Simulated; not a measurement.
# Eu2Rh6B4, PBE: a self-consistent calculation at fixed positions

Program: an electronic-structure code (development build), plane waves with its own PAW datasets. The cell matches entry 1510676 of the Crystallography Open Database, at 0.982 times its volume per atom.

## Input

Lengths are in Å, energies in eV and positions fractional. Keys for the starting density, mixing and convergence are left out.

```yaml
crystal:
  lattice:
    - [2.79058451, 4.83343548, 0.0]
    - [8.37175353, -4.83343548, 0.0]
    - [0.0, 0.0, 2.84524339]
  atoms:
    - { symbol: Eu, position: [0.0, 0.0, 0.0], spin: 7.0 }
    - { symbol: Eu, position: [0.5, 0.5, 0.0], spin: 7.0 }
    - { symbol: Rh, position: [0.25, 0.25, 0.5], spin: 1.0 }
    - { symbol: Rh, position: [0.75, 0.75, 0.5], spin: 1.0 }
    - { symbol: Rh, position: [0.0, 0.5, 0.5], spin: 1.0 }
    - { symbol: Rh, position: [0.5, 0.0, 0.5], spin: 1.0 }
    - { symbol: Rh, position: [0.25, 0.75, 0.5], spin: 1.0 }
    - { symbol: Rh, position: [0.75, 0.25, 0.5], spin: 1.0 }
    - { symbol: B, position: [0.0, 0.3333, 0.0], spin: 0.0 }
    - { symbol: B, position: [0.5, 0.8333, 0.0], spin: 0.0 }
    - { symbol: B, position: [0.49995, 0.16665, 0.0], spin: 0.0 }
    - { symbol: B, position: [0.99995, 0.66665, 0.0], spin: 0.0 }
kpoints:
  mp_grid: { grid: [3, 2, 6], shift: [0.5, 0.5, 0.0] }
magnetization:
  spin_polarized: true
scf:
  occupations: { method: fermi_dirac }
hamiltonian:
  pseudopotentials: { kind: paw }
  xc: pbe
basis:
  ecutwfc: 420
```

## Result

- Free energy: -56581.0402 eV per cell, -4715.0867 eV per atom (its zero depends on the PAW datasets)
- Energy extrapolated to zero smearing: -56580.8949 eV per cell
- Valence electrons: 148
- k-points at the start of the run: 12
- Spin: collinear
- Total spin moment of the cell: about 13.8 μB

Electrons near each atom are the smooth valence density's integral over a sphere (radii in Å: Eu 1.40, Rh 1.40, B 1.15). The spheres may overlap, only waves up to 11 Å⁻¹ are summed, and the values aren't ionic charges. The spin moments are the program's own, from other spheres that don't overlap.

| Atom | Electrons | Spin moment, μB |
|---|---|---|
| Eu 1 | 15.01 | 6.64 |
| Eu 2 | 15.01 | 6.64 |
| Rh 3 | 16.73 | -0.02 |
| Rh 4 | 16.73 | -0.02 |
| Rh 5 | 16.73 | -0.02 |
| Rh 6 | 16.73 | -0.02 |
| Rh 7 | 16.73 | -0.02 |
| Rh 8 | 16.73 | -0.02 |
| B 9 | 3.21 | -0.01 |
| B 10 | 3.21 | -0.01 |
| B 11 | 3.21 | -0.01 |
| B 12 | 3.21 | -0.01 |

Long-wave Fourier components of the smooth valence density, as its integral over the cell times exp(-iG·r), in electrons:

| h k l | d, Å | Re | Im |
|---|---|---|---|
| 1 -1 0 | 4.833 | -6.01 | 0.00 |
| 0 2 0 | 4.833 | -6.01 | 0.00 |
| 1 1 0 | 4.833 | -6.01 | 0.00 |
| 0 0 1 | 2.845 | -37.8 | 0.00 |
| 2 0 0 | 2.791 | 2.58 | 0.00 |
| 1 -3 0 | 2.791 | 2.56 | 0.00 |
| 1 3 0 | 2.791 | 2.56 | 0.00 |
| 1 -1 1 | 2.452 | 31.4 | 0.00 |
| 1 -1 -1 | 2.452 | 31.4 | 0.00 |
| 0 2 1 | 2.452 | 31.4 | 0.00 |
| 0 2 -1 | 2.452 | 31.4 | 0.00 |
| 1 1 1 | 2.452 | 31.4 | 0.00 |
| 1 1 -1 | 2.452 | 31.4 | 0.00 |
| 2 -2 0 | 2.417 | 65.2 | 0.00 |

This state isn't known to be the ground state.
